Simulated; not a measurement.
# K2Gd2S4, r2SCAN +U: a self-consistent calculation at fixed positions

Program: an electronic-structure code (development build), plane waves with its own PAW datasets. The cell matches entry 4004087 of the Crystallography Open Database, at 0.985 times its volume per atom.

## Input

Lengths are in Å, energies in eV and positions fractional. Keys for the starting density, mixing and convergence are left out.

```yaml
crystal:
  lattice:
    - [2.02829816, 1.17103534, 7.26889422]
    - [-2.02829816, 1.17103534, 7.26889422]
    - [0.0, -4.68414135, 14.53778843]
  atoms:
    - { symbol: K, position: [0.0, 0.0, 0.0] }
    - { symbol: K, position: [0.0, 0.0, 0.5] }
    - { symbol: Gd, position: [0.5, 0.5, 0.25], spin: 7.0 }
    - { symbol: Gd, position: [0.5, 0.5, 0.75], spin: 7.0 }
    - { symbol: S, position: [0.2416, 0.2416, 0.1208] }
    - { symbol: S, position: [0.2416, 0.2416, 0.6208] }
    - { symbol: S, position: [0.7584, 0.7584, 0.3792] }
    - { symbol: S, position: [0.7584, 0.7584, 0.8792] }
kpoints:
  mp_grid: { grid: [5, 5, 3], shift: [0.5, 0.5, 0.5] }
magnetization:
  spin_polarized: true
scf:
  occupations: { method: fermi_dirac }
hamiltonian:
  pseudopotentials: { kind: paw }
  xc: r2scan
  hubbard:
    projectors: all-electron-ortho-atomic
    sites: [{ species: Gd, l: f, u_eff: 2.02 }]
basis:
  ecutwfc: 500
```

## Result

- Free energy: -25417.3973 eV per cell, -3177.1747 eV per atom (its zero depends on the PAW datasets)
- Energy extrapolated to zero smearing: -25417.3973 eV per cell
- Valence electrons: 78
- k-points at the start of the run: 24
- Spin: collinear
- Total spin moment of the cell: about 14.0 μB

Electrons near each atom are the smooth valence density's integral over a sphere (radii in Å: K 1.40, Gd 1.40, S 1.32). The spheres may overlap, only waves up to 11 Å⁻¹ are summed, and the values aren't ionic charges. The spin moments are the program's own, from other spheres that don't overlap.

| Atom | Electrons | Spin moment, μB |
|---|---|---|
| K 1 | 7.89 | 0.00 |
| K 2 | 7.89 | 0.00 |
| Gd 3 | 15.54 | 7.01 |
| Gd 4 | 15.54 | 7.01 |
| S 5 | 5.39 | -0.05 |
| S 6 | 5.39 | -0.05 |
| S 7 | 5.39 | -0.05 |
| S 8 | 5.39 | -0.05 |

Long-wave Fourier components of the smooth valence density, as its integral over the cell times exp(-iG·r), in electrons:

| h k l | d, Å | Re | Im |
|---|---|---|---|
| 1 1 2 | 7.269 | -19.4 | 0.00 |
| 2 2 4 | 3.634 | 22.0 | 0.00 |
| 0 1 0 | 3.468 | -10.9 | 0.00 |
| 1 0 0 | 3.468 | -10.9 | 0.00 |
| 0 0 2 | 3.468 | -10.9 | 0.00 |
| 0 1 2 | 3.344 | 20.9 | 0.00 |
| 1 0 2 | 3.344 | 20.9 | 0.00 |
| 1 1 0 | 3.344 | 20.9 | 0.00 |
| 1 2 2 | 2.953 | 40.7 | 0.00 |
| 2 1 2 | 2.953 | 40.7 | 0.00 |
| 1 1 4 | 2.953 | 40.7 | 0.00 |
| 1 2 4 | 2.736 | -7.40 | 0.00 |
| 2 1 4 | 2.736 | -7.40 | 0.00 |
| 2 2 2 | 2.736 | -7.41 | 0.00 |

This state isn't known to be the ground state.
